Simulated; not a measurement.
# Lu2O5B2, a composed functional: a self-consistent calculation at fixed positions

Program: an electronic-structure code (development build), plane waves with its own PAW datasets. The cell is a crystal's, with a point defect. It was generated, and needn't be a real material.

## Input

Lengths are in Å, energies in eV and positions fractional. Keys for the starting density, mixing and convergence are left out.

```yaml
crystal:
  lattice:
    - [2.535786, 4.15171, -0.12037]
    - [-2.505308, 4.134113, -0.029712]
    - [-2.615139, 1.276904, 5.461377]
  atoms:
    - { symbol: Lu, position: [0.97889, 0.014802, 0.988438] }
    - { symbol: Lu, position: [0.465647, 0.028374, 0.496017] }
    - { symbol: O, position: [0.96232, 0.794324, 0.753507] }
    - { symbol: O, position: [0.271876, 0.18873, 0.770719] }
    - { symbol: O, position: [0.515995, 0.506612, 0.746355] }
    - { symbol: O, position: [0.027851, 0.223402, 0.248225] }
    - { symbol: O, position: [0.767856, 0.762187, 0.248979] }
    - { symbol: B, position: [0.234094, 0.505556, 0.745748] }
    - { symbol: B, position: [0.746674, 0.484599, 0.257443] }
kpoints:
  mp_grid: { grid: [5, 5, 4], shift: [0.0, 0.5, 0.0] }
magnetization:
  spin_polarized: false
scf:
  occupations: { method: cold, width: 0.0204 }
  lower_state_search: "off"
hamiltonian:
  pseudopotentials: { kind: paw }
  xc: { exchange: slater, correlation: pbe }
total_charge: 1
basis:
  ecutwfc: 420
```

## Result

- Free energy: -31869.0817 eV per cell, -3541.0091 eV per atom (its zero depends on the PAW datasets)
- Energy extrapolated to zero smearing: -31869.0817 eV per cell
- Valence electrons: 85
- k-points at the start of the run: 51
- Spin: not polarised

Electrons near each atom are the smooth valence density's integral over a sphere (radii in Å: Lu 1.40, O 0.95, B 1.15). The spheres may overlap, only waves up to 11 Å⁻¹ are summed, and the values aren't ionic charges.

| Atom | Electrons |
|---|---|
| Lu 1 | 22.97 |
| Lu 2 | 22.89 |
| O 3 | 5.77 |
| O 4 | 5.79 |
| O 5 | 5.80 |
| O 6 | 5.80 |
| O 7 | 5.74 |
| B 8 | 4.97 |
| B 9 | 4.07 |

Long-wave Fourier components of the smooth valence density, as its integral over the cell times exp(-iG·r), in electrons:

| h k l | d, Å | Re | Im |
|---|---|---|---|
| 0 0 1 | 5.436 | 0.63 | 6.65 |
| 0 1 1 | 4.164 | 0.17 | -0.95 |
| 1 0 0 | 4.123 | 5.31 | -0.73 |
| 1 1 0 | 4.048 | -4.69 | -1.02 |
| 1 0 -1 | 3.895 | 28.0 | 10.4 |
| 0 1 0 | 3.779 | 34.4 | -4.85 |
| 1 1 1 | 3.640 | 26.8 | 8.22 |
| 0 1 2 | 2.975 | 37.6 | -1.11 |
| 1 1 -1 | 2.958 | 41.8 | -4.84 |
| 1 0 1 | 2.893 | 41.4 | 1.55 |
| 0 0 2 | 2.718 | 9.46 | 4.13 |
| 1 0 -2 | 2.666 | -4.64 | -3.70 |
| 0 1 -1 | 2.582 | 0.92 | 2.56 |
| 1 -1 -1 | 2.519 | 22.4 | 3.66 |

This state isn't known to be the ground state.
